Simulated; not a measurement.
# Ca2F2Br2, r2SCAN: a self-consistent calculation at fixed positions

Program: an electronic-structure code (development build), plane waves with its own PAW datasets. The cell is a known structure type with other elements put in, at an estimated volume. It was generated, and needn't be a real material.

## Input

Lengths are in Å, energies in eV and positions fractional. Keys for the starting density, mixing and convergence are left out.

```yaml
crystal:
  lattice:
    - [4.002617, 0.0, 0.0]
    - [0.0, 4.002617, 0.0]
    - [0.0, 0.0, 8.207545]
  atoms:
    - { symbol: Ca, position: [0.0, 0.5, 0.14] }
    - { symbol: Ca, position: [0.5, 0.0, 0.86] }
    - { symbol: F, position: [0.0, 0.0, 0.0] }
    - { symbol: F, position: [0.5, 0.5, 0.0] }
    - { symbol: Br, position: [0.0, 0.5, 0.67] }
    - { symbol: Br, position: [0.5, 0.0, 0.33] }
kpoints:
  mp_grid: { grid: [5, 5, 3], shift: [0.0, 0.0, 0.0] }
magnetization:
  spin_polarized: false
scf:
  occupations: { method: fermi_dirac }
  lower_state_search: "off"
hamiltonian:
  pseudopotentials: { kind: paw }
  xc: r2scan
basis:
  ecutwfc: 500
```

## Result

- Free energy: -10862.3028 eV per cell, -1810.3838 eV per atom (its zero depends on the PAW datasets)
- Energy extrapolated to zero smearing: -10862.3028 eV per cell
- Valence electrons: 48
- k-points at the start of the run: 12
- Spin: not polarised

Electrons near each atom are the smooth valence density's integral over a sphere (radii in Å: Ca 1.40, F 0.96, Br 1.40). The spheres may overlap, only waves up to 11 Å⁻¹ are summed, and the values aren't ionic charges.

| Atom | Electrons |
|---|---|
| Ca 1 | 8.40 |
| Ca 2 | 8.40 |
| F 3 | 6.78 |
| F 4 | 6.78 |
| Br 5 | 6.10 |
| Br 6 | 6.10 |

Long-wave Fourier components of the smooth valence density, as its integral over the cell times exp(-iG·r), in electrons:

| h k l | d, Å | Re | Im |
|---|---|---|---|
| 0 0 1 | 8.207 | 18.8 | 0.00 |
| 0 0 2 | 4.104 | 5.09 | 0.00 |
| 0 1 1 | 3.598 | 0.00 | 2.95 |
| 0 1 -1 | 3.598 | 0.00 | -2.95 |
| 1 0 1 | 3.598 | 0.00 | -2.95 |
| 1 0 -1 | 3.598 | 0.00 | 2.95 |
| 0 1 2 | 2.865 | 0.00 | 15.0 |
| 0 1 -2 | 2.865 | 0.00 | -15.0 |
| 1 0 2 | 2.865 | 0.00 | -15.0 |
| 1 0 -2 | 2.865 | 0.00 | 15.0 |
| 1 1 0 | 2.830 | -4.97 | 0.00 |
| 1 -1 0 | 2.830 | -4.97 | 0.00 |
| 0 0 3 | 2.736 | 6.03 | 0.00 |
| 1 1 1 | 2.676 | 5.99 | 0.00 |

This state isn't known to be the ground state.
